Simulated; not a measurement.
# Ag4Ta2Se8K2, PBE: a self-consistent calculation at fixed positions

Program: an electronic-structure code (development build), plane waves with its own PAW datasets. The cell is a slab in vacuum. It was generated, and needn't be a real material.

## Input

Lengths are in Å, energies in eV and positions fractional. Keys for the starting density, mixing and convergence are left out.

```yaml
crystal:
  lattice:
    - [5.658057, 0.0, 0.0]
    - [0.345895, -7.730571, 0.0]
    - [0.0, 0.0, 21.366648]
  atoms:
    - { symbol: Ag, position: [0.198577, 0.780451, 0.316449] }
    - { symbol: Ag, position: [0.215411, 0.241744, 0.12984] }
    - { symbol: Ta, position: [0.658035, 0.788658, 0.316823] }
    - { symbol: Ta, position: [0.632427, 0.243439, 0.121651] }
    - { symbol: Se, position: [0.90601, 0.795118, 0.404822] }
    - { symbol: Se, position: [0.903562, 0.280555, 0.040274] }
    - { symbol: K, position: [0.860136, 0.736654, 0.059018] }
    - { symbol: K, position: [0.902331, 0.256338, 0.363091] }
    - { symbol: Se, position: [0.951614, 0.70582, 0.233309] }
    - { symbol: Se, position: [0.896745, 0.251811, 0.218769] }
    - { symbol: Ag, position: [0.661827, 0.983126, 0.21585] }
    - { symbol: Ag, position: [0.639379, 0.522854, 0.230213] }
    - { symbol: Se, position: [0.370519, 0.012636, 0.316696] }
    - { symbol: Se, position: [0.381809, 0.988387, 0.112348] }
    - { symbol: Se, position: [0.384961, 0.508032, 0.305272] }
    - { symbol: Se, position: [0.415089, 0.546475, 0.141143] }
kpoints:
  mp_grid: { grid: [3, 3, 1], shift: [0.0, 0.0, 0.0] }
magnetization:
  spin_polarized: false
scf:
  occupations: { method: fermi_dirac }
  lower_state_search: "off"
hamiltonian:
  pseudopotentials: { kind: paw }
  xc: pbe
basis:
  ecutwfc: 420
```

## Result

- Free energy: -97056.0706 eV per cell, -6066.0044 eV per atom (its zero depends on the PAW datasets)
- Energy extrapolated to zero smearing: -97056.0663 eV per cell
- Valence electrons: 248
- k-points at the start of the run: 5
- Spin: not polarised

Electrons near each atom are the smooth valence density's integral over a sphere (radii in Å: Ag 1.40, Ta 1.40, Se 1.40, K 1.40). The spheres may overlap, only waves up to 11 Å⁻¹ are summed, and the values aren't ionic charges.

| Atom | Electrons |
|---|---|
| Ag 1 | 18.97 |
| Ag 2 | 18.64 |
| Ta 3 | 11.55 |
| Ta 4 | 11.43 |
| Se 5 | 15.18 |
| Se 6 | 15.15 |
| K 7 | 7.78 |
| K 8 | 7.82 |
| Se 9 | 15.43 |
| Se 10 | 15.22 |
| Ag 11 | 18.25 |
| Ag 12 | 18.85 |
| Se 13 | 15.71 |
| Se 14 | 15.39 |
| Se 15 | 15.49 |
| Se 16 | 15.19 |

Long-wave Fourier components of the smooth valence density, as its integral over the cell times exp(-iG·r), in electrons:

| h k l | d, Å | Re | Im |
|---|---|---|---|
| 0 0 1 | 21.367 | 35.3 | -195 |
| 0 0 2 | 10.683 | -83.6 | -28.6 |
| 0 1 0 | 7.731 | 4.26 | 7.82 |
| 0 1 1 | 7.269 | 8.42 | -44.0 |
| 0 1 -1 | 7.269 | -19.9 | -41.0 |
| 0 0 3 | 7.122 | 6.90 | 2.64 |
| 0 1 2 | 6.263 | -45.0 | -16.1 |
| 0 1 -2 | 6.263 | 57.4 | -30.2 |
| 1 0 0 | 5.652 | -7.72 | 13.3 |
| 1 0 1 | 5.464 | -0.41 | 19.8 |
| 1 0 -1 | 5.464 | -15.6 | -13.4 |
| 0 0 4 | 5.342 | -15.5 | -27.6 |
| 0 1 3 | 5.238 | -15.7 | 16.2 |
| 0 1 -3 | 5.238 | 27.5 | 45.4 |

This state isn't known to be the ground state.
